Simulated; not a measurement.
# Pd3Gd, r2SCAN: a self-consistent calculation at fixed positions

Program: an electronic-structure code (development build), plane waves with its own PAW datasets. The cell is a known structure type with other elements put in, at an estimated volume. It was generated, and needn't be a real material.

## Input

Lengths are in Å, energies in eV and positions fractional. Keys for the starting density, mixing and convergence are left out.

```yaml
crystal:
  lattice:
    - [4.202186, 0.0, 0.0]
    - [0.0, 4.202186, 0.0]
    - [0.0, 0.0, 4.202186]
  atoms:
    - { symbol: Pd, position: [0.0, 0.5, 0.5], spin: 1.0 }
    - { symbol: Pd, position: [0.5, 0.0, 0.5], spin: 1.0 }
    - { symbol: Pd, position: [0.5, 0.5, 0.0], spin: 1.0 }
    - { symbol: Gd, position: [0.0, 0.0, 0.0], spin: 7.0 }
kpoints:
  mp_grid: { grid: [4, 4, 4], shift: [0.0, 0.0, 0.0] }
magnetization:
  spin_polarized: true
  magnetic_field: 81.39
scf:
  occupations: { method: cold, width: 0.0757 }
hamiltonian:
  pseudopotentials: { kind: paw }
  xc: r2scan
basis:
  ecutwfc: 500
```

## Result

- Free energy: -30306.8586 eV per cell, -7576.7146 eV per atom (its zero depends on the PAW datasets)
- Energy extrapolated to zero smearing: -30306.8587 eV per cell
- Valence electrons: 72
- k-points at the start of the run: 10
- Spin: collinear
- Total spin moment of the cell: about 7.1 μB

Electrons near each atom are the smooth valence density's integral over a sphere (radii in Å: Pd 1.40, Gd 1.40). The spheres may overlap, only waves up to 11 Å⁻¹ are summed, and the values aren't ionic charges. The spin moments are the program's own, from other spheres that don't overlap.

| Atom | Electrons | Spin moment, μB |
|---|---|---|
| Pd 1 | 17.29 | -0.03 |
| Pd 2 | 17.29 | -0.03 |
| Pd 3 | 17.29 | -0.03 |
| Gd 4 | 15.76 | 7.04 |

Long-wave Fourier components of the smooth valence density, as its integral over the cell times exp(-iG·r), in electrons:

| h k l | d, Å | Re | Im |
|---|---|---|---|
| 0 0 1 | 4.202 | -1.23 | 0.00 |
| 0 1 0 | 4.202 | -1.23 | 0.00 |
| 1 0 0 | 4.202 | -1.23 | 0.00 |
| 0 1 1 | 2.971 | -1.32 | 0.00 |
| 0 1 -1 | 2.971 | -1.32 | 0.00 |
| 1 0 1 | 2.971 | -1.32 | 0.00 |
| 1 0 -1 | 2.971 | -1.32 | 0.00 |
| 1 1 0 | 2.971 | -1.32 | 0.00 |
| 1 -1 0 | 2.971 | -1.32 | 0.00 |
| 1 1 1 | 2.426 | 37.0 | 0.00 |
| 1 1 -1 | 2.426 | 37.0 | 0.00 |
| 1 -1 1 | 2.426 | 37.0 | 0.00 |
| 1 -1 -1 | 2.426 | 37.0 | 0.00 |
| 0 0 2 | 2.101 | 30.9 | 0.00 |

This state isn't known to be the ground state.
